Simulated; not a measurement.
# DyAg, a composed functional: a self-consistent calculation at fixed positions

Program: an electronic-structure code (development build), plane waves with its own PAW datasets. The cell matches entry 1509295 of the Crystallography Open Database, at 0.996 times its volume per atom.

## Input

Lengths are in Å, energies in eV and positions fractional. Keys for the starting density, mixing and convergence are left out.

```yaml
crystal:
  lattice:
    - [3.617813, 0.0, 0.0]
    - [0.0, 3.617813, 0.0]
    - [0.0, 0.0, 3.617813]
  atoms:
    - { symbol: Dy, position: [0.5, 0.5, 0.5] }
    - { symbol: Ag, position: [0.0, 0.0, 0.0] }
kpoints:
  mp_grid: { grid: [3, 3, 3], shift: [0, 0, 0] }
magnetization:
  spin_polarized: false
scf:
  occupations: { method: fermi_dirac }
hamiltonian:
  pseudopotentials: { kind: paw }
  xc: { preset: r2scan0, exx: 0.093 }
basis:
  ecutwfc: 500
```

## Result

The hybrid ran on the mesh above. Its free energy and density were then corrected to a 5×5×5 mesh, by adding the change that an r2SCAN run showed between the two meshes.

- Free energy: -18215.3605 eV per cell, -9107.6802 eV per atom (its zero depends on the PAW datasets)
- Valence electrons: 39
- Spin: not polarised

Electrons near each atom are the smooth valence density's integral over a sphere (radii in Å: Dy 1.40, Ag 1.40). The spheres may overlap, only waves up to 11 Å⁻¹ are summed, and the values aren't ionic charges.

| Atom | Electrons |
|---|---|
| Dy 1 | 17.81 |
| Ag 2 | 18.20 |

Long-wave Fourier components of the smooth valence density, as its integral over the cell times exp(-iG·r), in electrons:

| h k l | d, Å | Re | Im |
|---|---|---|---|
| 0 0 1 | 3.618 | 0.07 | 0.00 |
| 0 1 0 | 3.618 | 0.08 | 0.00 |
| 1 0 0 | 3.618 | 0.07 | 0.00 |
| 0 1 1 | 2.558 | 22.2 | 0.00 |
| 0 1 -1 | 2.558 | 22.2 | 0.00 |
| 1 0 1 | 2.558 | 22.2 | 0.00 |
| 1 0 -1 | 2.558 | 22.2 | 0.00 |
| 1 1 0 | 2.558 | 22.2 | 0.00 |
| 1 -1 0 | 2.558 | 22.2 | 0.00 |
| 1 1 1 | 2.089 | -0.46 | 0.00 |
| 1 1 -1 | 2.089 | -0.46 | 0.00 |
| 1 -1 1 | 2.089 | -0.46 | 0.00 |
| 1 -1 -1 | 2.089 | -0.46 | 0.00 |
| 0 0 2 | 1.809 | 14.8 | 0.00 |

A later search on this cell and these settings reached a state 87 meV per atom lower, so the state above isn't the ground state.
